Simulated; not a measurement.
# F6NaMnK2, r2SCAN: a self-consistent calculation at fixed positions

Program: an electronic-structure code (development build), plane waves with its own PAW datasets. The cell is a known structure type with other elements put in, then strained and with its atoms displaced. It was generated, and needn't be a real material.

## Input

Lengths are in Å, energies in eV and positions fractional. Keys for the starting density, mixing and convergence are left out.

```yaml
crystal:
  lattice:
    - [-0.052835, 4.36081, 4.041228]
    - [4.126007, -0.100261, 4.088655]
    - [4.068996, 4.351226, -0.04325]
  atoms:
    - { symbol: F, position: [0.764981, 0.232071, 0.239502] }
    - { symbol: F, position: [0.201116, 0.786922, 0.221058] }
    - { symbol: F, position: [0.214214, 0.788167, 0.781564] }
    - { symbol: F, position: [0.795808, 0.20353, 0.782946] }
    - { symbol: F, position: [0.203271, 0.207479, 0.80059] }
    - { symbol: F, position: [0.77328, 0.787735, 0.222282] }
    - { symbol: Na, position: [0.512443, 0.514162, 0.472692] }
    - { symbol: Mn, position: [0.024463, 0.00737, 0.008611] }
    - { symbol: K, position: [0.233899, 0.272553, 0.249463] }
    - { symbol: K, position: [0.753655, 0.752235, 0.730209] }
kpoints:
  mp_grid: { grid: [4, 4, 4], shift: [0.0, 0.0, 0.0] }
magnetization:
  spin_polarized: false
scf:
  occupations: { method: gaussian, width: 0.0753 }
  lower_state_search: "off"
hamiltonian:
  pseudopotentials: { kind: paw }
  xc: r2scan
basis:
  ecutwfc: 500
```

## Result

- Free energy: -13344.3974 eV per cell, -1334.4397 eV per atom (its zero depends on the PAW datasets)
- Energy extrapolated to zero smearing: -13344.3567 eV per cell
- Valence electrons: 84
- k-points at the start of the run: 36
- Spin: not polarised

Electrons near each atom are the smooth valence density's integral over a sphere (radii in Å: F 0.96, Na 1.40, Mn 1.40, K 1.40). The spheres may overlap, only waves up to 11 Å⁻¹ are summed, and the values aren't ionic charges.

| Atom | Electrons |
|---|---|
| F 1 | 6.77 |
| F 2 | 6.82 |
| F 3 | 6.77 |
| F 4 | 6.72 |
| F 5 | 6.95 |
| F 6 | 6.76 |
| Na 7 | 8.37 |
| Mn 8 | 17.31 |
| K 9 | 7.80 |
| K 10 | 7.80 |

Long-wave Fourier components of the smooth valence density, as its integral over the cell times exp(-iG·r), in electrons:

| h k l | d, Å | Re | Im |
|---|---|---|---|
| 0 1 0 | 4.924 | 12.9 | 0.23 |
| 1 0 0 | 4.852 | 14.3 | -0.70 |
| 0 0 1 | 4.839 | 11.5 | -2.47 |
| 1 1 1 | 4.775 | 13.0 | -2.94 |
| 1 0 1 | 4.404 | 20.6 | -3.10 |
| 0 1 1 | 4.123 | 19.7 | 0.66 |
| 1 1 0 | 4.086 | 20.3 | -3.56 |
| 1 -1 0 | 3.049 | 18.2 | -0.37 |
| 0 1 -1 | 3.028 | 18.2 | -4.33 |
| 1 1 2 | 2.972 | 16.5 | -0.41 |
| 2 1 1 | 2.964 | 17.5 | -5.15 |
| 1 2 1 | 2.903 | 16.8 | -2.42 |
| 1 0 -1 | 2.901 | 16.9 | -5.42 |
| 1 -1 1 | 2.656 | 1.56 | -2.29 |

This state isn't known to be the ground state.
